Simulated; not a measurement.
# HgGe2S4, a composed functional: a self-consistent calculation at fixed positions

Program: an electronic-structure code (development build), plane waves with its own PAW datasets. The cell is a known structure type with other elements put in, at an estimated volume. It was generated, and needn't be a real material.

## Input

Lengths are in Å, energies in eV and positions fractional. Keys for the starting density, mixing and convergence are left out.

```yaml
crystal:
  lattice:
    - [0.0, 5.561078, 0.0]
    - [5.561078, 0.0, 0.0]
    - [2.780539, 2.780539, -5.166496]
  atoms:
    - { symbol: Hg, position: [0.0, 0.0, 0.0] }
    - { symbol: Ge, position: [0.5, 0.5, 0.0] }
    - { symbol: Ge, position: [0.75, 0.25, 0.5] }
    - { symbol: S, position: [0.4049, 0.4092, 0.7252] }
    - { symbol: S, position: [0.5908, 0.1301, 0.2748] }
    - { symbol: S, position: [0.8699, 0.8656, 0.7252] }
    - { symbol: S, position: [0.1344, 0.5951, 0.2748] }
kpoints:
  mp_grid: { grid: [4, 4, 4], shift: [0.0, 0.0, 0.0] }
magnetization:
  spin_polarized: false
scf:
  occupations: { method: tetrahedron }
  lower_state_search: "off"
hamiltonian:
  pseudopotentials: { kind: paw }
  xc: { exchange: { pbe: 0.41, rpw86: 0.59 }, correlation: vwn5 }
basis:
  ecutwfc: 420
```

## Result

- Free energy: -26365.3337 eV per cell, -3766.4762 eV per atom (its zero depends on the PAW datasets)
- Valence electrons: 72
- k-points at the start of the run: 14
- Spin: not polarised

Electrons near each atom are the smooth valence density's integral over a sphere (radii in Å: Hg 1.40, Ge 1.40, S 1.32). The spheres may overlap, only waves up to 11 Å⁻¹ are summed, and the values aren't ionic charges.

| Atom | Electrons |
|---|---|
| Hg 1 | 18.64 |
| Ge 2 | 13.18 |
| Ge 3 | 13.18 |
| S 4 | 5.43 |
| S 5 | 5.43 |
| S 6 | 5.43 |
| S 7 | 5.43 |

Long-wave Fourier components of the smooth valence density, as its integral over the cell times exp(-iG·r), in electrons:

| h k l | d, Å | Re | Im |
|---|---|---|---|
| 0 0 1 | 5.167 | 13.9 | 0.00 |
| 0 1 0 | 4.897 | 3.26 | -11.5 |
| 0 1 1 | 4.897 | 3.26 | 11.5 |
| 1 0 0 | 4.897 | 3.26 | 11.5 |
| 1 0 1 | 4.897 | 3.26 | -11.5 |
| 1 1 1 | 3.932 | 15.1 | 0.00 |
| 1 -1 0 | 3.932 | 15.1 | 0.00 |
| 1 1 0 | 3.129 | 32.6 | 11.2 |
| 1 1 2 | 3.129 | 32.6 | -11.2 |
| 1 -1 1 | 3.129 | 32.6 | 11.2 |
| 1 -1 -1 | 3.129 | 32.6 | -11.2 |
| 0 1 2 | 2.928 | 3.86 | -9.42 |
| 0 1 -1 | 2.928 | 3.86 | 9.42 |
| 1 0 2 | 2.928 | 3.86 | 9.42 |

This state isn't known to be the ground state.
